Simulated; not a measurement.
# SrO6GeTe, r2SCAN: a self-consistent calculation at fixed positions

Program: an electronic-structure code (development build), plane waves with its own PAW datasets. The cell is strained, with displaced atoms. It was generated, and needn't be a real material. It carries a charge of -1 e.

## Input

Lengths are in Å, energies in eV and positions fractional. Keys for the starting density, mixing and convergence are left out.

```yaml
crystal:
  lattice:
    - [2.744953, 4.542344, -0.140785]
    - [-2.538333, 4.423052, 0.079577]
    - [-0.235077, -0.037699, 5.626929]
  atoms:
    - { symbol: Sr, position: [0.999692, 0.008203, 0.997277], spin: 0.1111 }
    - { symbol: O, position: [0.384337, 0.621907, 0.317654], spin: 0.1111 }
    - { symbol: O, position: [0.994889, 0.383142, 0.304394], spin: 0.1111 }
    - { symbol: O, position: [0.631546, 0.980996, 0.317396], spin: 0.1111 }
    - { symbol: O, position: [0.98358, 0.625623, 0.684367], spin: 0.1111 }
    - { symbol: O, position: [0.612886, 0.379712, 0.691063], spin: 0.1111 }
    - { symbol: O, position: [0.384698, 0.00374, 0.674929], spin: 0.1111 }
    - { symbol: Ge, position: [0.666222, 0.663388, 0.492888], spin: 0.1111 }
    - { symbol: Te, position: [0.357112, 0.313535, 0.50168], spin: 0.1111 }
kpoints:
  mp_grid: { grid: [4, 4, 3], shift: [0.5, 0.5, 0.0] }
magnetization:
  spin_polarized: true
scf:
  occupations: { method: fermi_dirac, width: 0.0358 }
hamiltonian:
  pseudopotentials: { kind: paw }
  xc: r2scan
basis:
  ecutwfc: 500
total_charge: -1.0
```

## Result

- Free energy: -18255.4241 eV per cell, -2028.3805 eV per atom (its zero depends on the PAW datasets)
- Energy extrapolated to zero smearing: -18255.4188 eV per cell
- Valence electrons: 77
- k-points at the start of the run: 24
- Spin: collinear
- Total spin moment of the cell: about 0.3 μB

Electrons near each atom are the smooth valence density's integral over a sphere (radii in Å: Sr 1.40, O 0.95, Ge 1.40, Te 1.40). The spheres may overlap, only waves up to 11 Å⁻¹ are summed, and the values aren't ionic charges. The spin moments are the program's own, from other spheres that don't overlap.

| Atom | Electrons | Spin moment, μB |
|---|---|---|
| Sr 1 | 7.99 | 0.00 |
| O 2 | 5.87 | 0.04 |
| O 3 | 5.76 | 0.05 |
| O 4 | 5.85 | 0.03 |
| O 5 | 5.74 | 0.03 |
| O 6 | 5.90 | 0.03 |
| O 7 | 5.93 | 0.03 |
| Ge 8 | 14.48 | 0.00 |
| Te 9 | 15.51 | 0.04 |

Long-wave Fourier components of the smooth valence density, as the integral over the cell of the density times exp(-iG·r), in electrons:

| h k l | d, Å | Re | Im |
|---|---|---|---|
| 0 0 1 | 5.612 | -31.0 | -0.44 |
| 1 0 0 | 4.631 | -11.4 | 1.51 |
| 1 1 0 | 4.479 | -10.0 | -0.07 |
| 0 1 0 | 4.453 | -8.75 | -0.81 |
| 1 0 -1 | 3.718 | 19.6 | -0.45 |
| 0 1 1 | 3.604 | 17.1 | 0.23 |
| 1 1 -1 | 3.519 | 18.7 | -0.62 |
| 1 1 1 | 3.483 | 16.0 | -0.09 |
| 1 0 1 | 3.442 | 19.4 | -1.07 |
| 0 1 -1 | 3.383 | 14.4 | -0.65 |
| 0 0 2 | 2.806 | 4.17 | 0.42 |
| 2 1 0 | 2.649 | 8.79 | -2.18 |
| 1 -1 0 | 2.633 | 10.2 | -2.14 |
| 1 2 0 | 2.549 | 8.80 | 0.49 |

This state isn't known to be the ground state.
